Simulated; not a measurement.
# Fe6N3Cs3Ti2Cu, a composed functional: a self-consistent calculation at fixed positions

Program: an electronic-structure code (development build), plane waves with its own PAW datasets. The cell is a stack of two films. It was generated, and needn't be a real material.

## Input

Lengths are in Å, energies in eV and positions fractional. Keys for the starting density, mixing and convergence are left out.

```yaml
crystal:
  lattice:
    - [4.590716, -0.001366, 0.014218]
    - [0.001424, -4.824501, 0.003001]
    - [0.045243, -0.009161, 14.588463]
  atoms:
    - { symbol: Fe, position: [0.817116, 0.567995, 0.054377], spin: 4.0 }
    - { symbol: Fe, position: [0.855025, 0.54327, 0.24826], spin: 4.0 }
    - { symbol: Fe, position: [0.820058, 0.05525, 0.153796], spin: 4.0 }
    - { symbol: Fe, position: [0.31998, 0.867318, 0.247623], spin: 4.0 }
    - { symbol: Fe, position: [0.334166, 0.337007, 0.14868], spin: 4.0 }
    - { symbol: Fe, position: [0.315958, 0.854455, 0.054345], spin: 4.0 }
    - { symbol: "N", position: [0.548654, 0.194161, 0.054012] }
    - { symbol: "N", position: [0.54774, 0.693166, 0.150863] }
    - { symbol: "N", position: [0.053052, 0.216665, 0.260175] }
    - { symbol: Cs, position: [0.906677, 0.493649, 0.47848] }
    - { symbol: Cs, position: [0.477253, 0.024587, 0.634294] }
    - { symbol: Ti, position: [0.972855, 0.502022, 0.714678], spin: 1.0 }
    - { symbol: Ti, position: [0.419455, 0.011682, 0.396368], spin: 1.0 }
    - { symbol: Cs, position: [0.952613, 0.007784, 0.894528] }
    - { symbol: Cu, position: [0.472072, 0.544763, 0.90509], spin: 1.0 }
kpoints:
  mp_grid: { grid: [4, 4, 2], shift: [0.0, 0.0, 0.5] }
magnetization:
  spin_polarized: true
scf:
  occupations: { method: fermi_dirac }
hamiltonian:
  pseudopotentials: { kind: paw }
  xc: { exchange: slater, correlation: pbe }
basis:
  ecutwfc: 420
```

## Result

- Free energy: -55145.0962 eV per cell, -3676.3397 eV per atom (its zero depends on the PAW datasets)
- Energy extrapolated to zero smearing: -55144.7691 eV per cell
- Valence electrons: 181
- k-points at the start of the run: 16
- Spin: collinear
- Total spin moment of the cell: about 4.6 μB

Electrons near each atom are the smooth valence density's integral over a sphere (radii in Å: Fe 1.40, N 1.02, Cs 1.40, Ti 1.40, Cu 1.40). The spheres may overlap, only waves up to 11 Å⁻¹ are summed, and the values aren't ionic charges. The spin moments are the program's own, from other spheres that don't overlap.

| Atom | Electrons | Spin moment, μB |
|---|---|---|
| Fe 1 | 15.55 | 2.54 |
| Fe 2 | 15.72 | 2.26 |
| Fe 3 | 15.78 | 2.24 |
| Fe 4 | 15.86 | 1.84 |
| Fe 5 | 16.16 | -1.72 |
| Fe 6 | 15.85 | 2.23 |
| N 7 | 4.77 | 0.01 |
| N 8 | 4.92 | -0.02 |
| N 9 | 4.71 | 0.02 |
| Cs 10 | 6.67 | -0.12 |
| Cs 11 | 6.67 | -0.14 |
| Ti 12 | 10.51 | -2.25 |
| Ti 13 | 10.63 | -1.31 |
| Cs 14 | 6.68 | -0.01 |
| Cu 15 | 18.14 | 0.04 |

Long-wave Fourier components of the smooth valence density, as its integral over the cell times exp(-iG·r), in electrons:

| h k l | d, Å | Re | Im |
|---|---|---|---|
| 0 0 1 | 14.588 | 51.9 | -52.8 |
| 0 0 2 | 7.294 | -11.2 | -30.3 |
| 0 0 3 | 4.863 | -11.0 | 1.83 |
| 0 1 0 | 4.824 | -12.2 | 12.8 |
| 1 0 0 | 4.591 | -13.6 | -2.09 |
| 0 1 1 | 4.582 | -11.5 | -5.80 |
| 0 1 -1 | 4.579 | -14.4 | 25.5 |
| 1 0 1 | 4.387 | -16.6 | 3.41 |
| 1 0 -1 | 4.371 | -9.59 | -0.35 |
| 0 1 2 | 4.026 | -7.18 | -0.58 |
| 0 1 -2 | 4.022 | 6.59 | 10.4 |
| 1 0 2 | 3.896 | -11.2 | -7.05 |
| 1 0 -2 | 3.874 | -24.8 | 10.6 |
| 0 0 4 | 3.647 | -5.63 | 15.9 |

This state isn't known to be the ground state.
